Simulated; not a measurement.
# Si2Mo2PrC, PBE: a self-consistent calculation at fixed positions

Program: an electronic-structure code (development build), plane waves with its own PAW datasets. The cell is strained, with displaced atoms. It was generated, and needn't be a real material.

## Input

Lengths are in Å, energies in eV and positions fractional. Keys for the starting density, mixing and convergence are left out.

```yaml
crystal:
  lattice:
    - [4.100189, -0.057979, 0.026055]
    - [-0.057979, 4.35705, 0.102316]
    - [0.033446, 0.13134, 5.557674]
  atoms:
    - { symbol: Si, position: [0.480127, 0.49262, 0.273792] }
    - { symbol: Si, position: [0.471192, 0.51262, 0.71651] }
    - { symbol: Mo, position: [0.979555, 0.532584, 0.964393] }
    - { symbol: Mo, position: [0.541028, 0.008526, 0.003235] }
    - { symbol: Pr, position: [0.950494, 0.977693, 0.478293] }
    - { symbol: C, position: [0.997821, 0.992484, 0.9878] }
kpoints:
  mp_grid: { grid: [5, 4, 3], shift: [0.0, 0.0, 0.5] }
magnetization:
  spin_polarized: false
scf:
  occupations: { method: fermi_dirac }
  lower_state_search: "off"
hamiltonian:
  pseudopotentials: { kind: paw }
  xc: pbe
basis:
  ecutwfc: 420
```

## Result

- Free energy: -18370.7241 eV per cell, -3061.7874 eV per atom (its zero depends on the PAW datasets)
- Energy extrapolated to zero smearing: -18370.5102 eV per cell
- Valence electrons: 53
- k-points at the start of the run: 31
- Spin: not polarised

Electrons near each atom are the smooth valence density's integral over a sphere (radii in Å: Si 1.40, Mo 1.40, Pr 1.40, C 1.06). The spheres may overlap, only waves up to 11 Å⁻¹ are summed, and the values aren't ionic charges.

| Atom | Electrons |
|---|---|
| Si 1 | 3.50 |
| Si 2 | 3.64 |
| Mo 3 | 13.00 |
| Mo 4 | 13.09 |
| Pr 5 | 10.43 |
| C 6 | 4.06 |

Long-wave Fourier components of the smooth valence density, as its integral over the cell times exp(-iG·r), in electrons:

| h k l | d, Å | Re | Im |
|---|---|---|---|
| 0 0 1 | 5.553 | 15.6 | 1.23 |
| 0 1 0 | 4.352 | 7.17 | 3.00 |
| 1 0 0 | 4.099 | 6.81 | 5.76 |
| 0 1 1 | 3.507 | -3.56 | -2.40 |
| 0 1 -1 | 3.349 | -2.36 | 3.22 |
| 1 0 1 | 3.319 | -2.78 | 2.91 |
| 1 0 -1 | 3.277 | -3.05 | -0.01 |
| 1 -1 0 | 3.026 | -4.88 | 0.29 |
| 1 1 0 | 2.943 | -5.56 | 5.77 |
| 0 0 2 | 2.776 | 18.7 | 4.36 |
| 1 -1 -1 | 2.683 | -16.1 | 0.11 |
| 1 1 1 | 2.646 | -14.8 | -1.01 |
| 1 -1 1 | 2.632 | -14.6 | -3.35 |
| 1 1 -1 | 2.557 | -14.5 | 2.40 |

This state isn't known to be the ground state.
